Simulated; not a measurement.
# Se4Tl2Fe2, PBE: a self-consistent calculation at fixed positions

Program: an electronic-structure code (development build), plane waves with its own PAW datasets. The cell matches entry 1524708 of the Crystallography Open Database, at 1.016 times its volume per atom.

## Input

Lengths are in Å, energies in eV and positions fractional. Keys for the starting density, mixing and convergence are left out.

```yaml
crystal:
  lattice:
    - [0.0, 5.519493, 0.0]
    - [6.018661, -2.759747, 0.0]
    - [3.37427, 0.0, -6.302236]
  atoms:
    - { symbol: Se, position: [0.5357, 0.0714, 0.7101] }
    - { symbol: Se, position: [0.4643, 0.9286, 0.2899] }
    - { symbol: Tl, position: [0.1752, 0.3504, 0.3686] }
    - { symbol: Tl, position: [0.8248, 0.6496, 0.6314] }
    - { symbol: Fe, position: [0.2493, 0.0, 0.0] }
    - { symbol: Fe, position: [0.7507, 0.0, 0.0] }
    - { symbol: Se, position: [0.1783, 0.3566, 0.9093] }
    - { symbol: Se, position: [0.8217, 0.6434, 0.0907] }
kpoints:
  mp_grid: { grid: [4, 4, 3], shift: [0.0, 0.5, 0.0] }
magnetization:
  spin_polarized: false
scf:
  occupations: { method: gaussian, width: 0.1624 }
  lower_state_search: "off"
hamiltonian:
  pseudopotentials: { kind: paw }
  xc: pbe
basis:
  ecutwfc: 420
```

## Result

- Free energy: -53727.3287 eV per cell, -6715.9161 eV per atom (its zero depends on the PAW datasets)
- Energy extrapolated to zero smearing: -53727.2845 eV per cell
- Valence electrons: 122
- k-points at the start of the run: 16
- Spin: not polarised

Electrons near each atom are the smooth valence density's integral over a sphere (radii in Å: Se 1.40, Tl 1.40, Fe 1.40). The spheres may overlap, only waves up to 11 Å⁻¹ are summed, and the values aren't ionic charges.

| Atom | Electrons |
|---|---|
| Se 1 | 14.99 |
| Se 2 | 14.99 |
| Tl 3 | 11.13 |
| Tl 4 | 11.13 |
| Fe 5 | 15.79 |
| Fe 6 | 15.79 |
| Se 7 | 14.98 |
| Se 8 | 14.98 |

Long-wave Fourier components of the smooth valence density, as its integral over the cell times exp(-iG·r), in electrons:

| h k l | d, Å | Re | Im |
|---|---|---|---|
| 0 0 1 | 6.302 | 31.7 | 0.00 |
| 0 1 1 | 5.550 | 27.3 | 0.00 |
| 0 1 0 | 5.306 | 24.0 | 0.00 |
| 1 -1 0 | 4.897 | -5.59 | 0.00 |
| 1 0 0 | 4.897 | -5.59 | 0.00 |
| 1 0 1 | 4.353 | 5.23 | 0.00 |
| 1 -1 -1 | 4.353 | 5.23 | 0.00 |
| 0 1 2 | 3.541 | 25.4 | 0.00 |
| 1 -1 1 | 3.514 | 13.7 | 0.00 |
| 1 0 -1 | 3.514 | 13.7 | 0.00 |
| 0 1 -1 | 3.353 | 2.58 | 0.00 |
| 1 -2 -1 | 3.235 | -18.9 | 0.00 |
| 1 1 1 | 3.235 | -18.9 | 0.00 |
| 0 0 2 | 3.151 | 11.9 | 0.00 |

This state isn't known to be the ground state.
